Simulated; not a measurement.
# Ag4S6Ge2, r2SCAN: a self-consistent calculation at fixed positions

Program: an electronic-structure code (development build), plane waves with its own PAW datasets. The cell is strained, with displaced atoms. It was generated, and needn't be a real material.

## Input

Lengths are in Å, energies in eV and positions fractional. Keys for the starting density, mixing and convergence are left out.

```yaml
crystal:
  lattice:
    - [5.638812, 3.522763, 0.201673]
    - [5.703488, -3.63049, 0.058915]
    - [-0.140206, -0.127936, -6.061282]
  atoms:
    - { symbol: Ag, position: [0.972743, 0.324106, 0.01649] }
    - { symbol: Ag, position: [0.99155, 0.713328, 0.502279] }
    - { symbol: Ag, position: [0.686983, 0.027244, 0.009837] }
    - { symbol: Ag, position: [0.297273, 0.000808, 0.535793] }
    - { symbol: S, position: [0.33713, 0.671026, 0.695485] }
    - { symbol: S, position: [0.68008, 0.305781, 0.209478] }
    - { symbol: S, position: [0.953894, 0.327753, 0.594796] }
    - { symbol: S, position: [0.058572, 0.666041, 0.098995] }
    - { symbol: S, position: [0.659225, 0.052264, 0.610183] }
    - { symbol: S, position: [0.316871, 0.962718, 0.091765] }
    - { symbol: Ge, position: [0.394959, 0.581153, 0.052797] }
    - { symbol: Ge, position: [0.58246, 0.413538, 0.55271] }
kpoints:
  mp_grid: { grid: [3, 3, 3], shift: [0.0, 0.0, 0.5] }
magnetization:
  spin_polarized: false
scf:
  occupations: { method: fermi_dirac }
  lower_state_search: "off"
hamiltonian:
  pseudopotentials: { kind: paw }
  xc: r2scan
basis:
  ecutwfc: 500
```

## Result

- Free energy: -44455.7415 eV per cell, -3704.6451 eV per atom (its zero depends on the PAW datasets)
- Energy extrapolated to zero smearing: -44455.7398 eV per cell
- Valence electrons: 140
- k-points at the start of the run: 14
- Spin: not polarised

Electrons near each atom are the smooth valence density's integral over a sphere (radii in Å: Ag 1.40, S 1.32, Ge 1.40). The spheres may overlap, only waves up to 11 Å⁻¹ are summed, and the values aren't ionic charges.

| Atom | Electrons |
|---|---|
| Ag 1 | 18.10 |
| Ag 2 | 18.07 |
| Ag 3 | 18.22 |
| Ag 4 | 18.12 |
| S 5 | 5.78 |
| S 6 | 5.73 |
| S 7 | 5.41 |
| S 8 | 5.53 |
| S 9 | 5.44 |
| S 10 | 5.30 |
| Ge 11 | 13.46 |
| Ge 12 | 13.52 |

Long-wave Fourier components of the smooth valence density, as the integral over the cell of the density times exp(-iG·r), in electrons:

| h k l | d, Å | Re | Im |
|---|---|---|---|
| 0 1 0 | 6.101 | 1.57 | -2.84 |
| 0 0 1 | 6.053 | 0.18 | 1.43 |
| 1 0 0 | 5.992 | 1.74 | 1.26 |
| 1 1 0 | 5.666 | 11.6 | 2.60 |
| 1 0 -1 | 4.391 | -1.84 | 15.7 |
| 0 1 1 | 4.319 | -2.37 | -11.7 |
| 0 1 -1 | 4.274 | -3.26 | -18.0 |
| 1 1 -1 | 4.236 | -2.56 | 2.22 |
| 1 0 1 | 4.137 | 0.64 | 9.42 |
| 1 1 1 | 4.043 | 3.94 | 0.73 |
| 1 -1 0 | 3.574 | -27.3 | -3.49 |
| 1 2 0 | 3.368 | -51.1 | 1.19 |
| 2 1 0 | 3.312 | -50.8 | -3.80 |
| 1 -1 -1 | 3.135 | -11.2 | 54.4 |

This state isn't known to be the ground state.
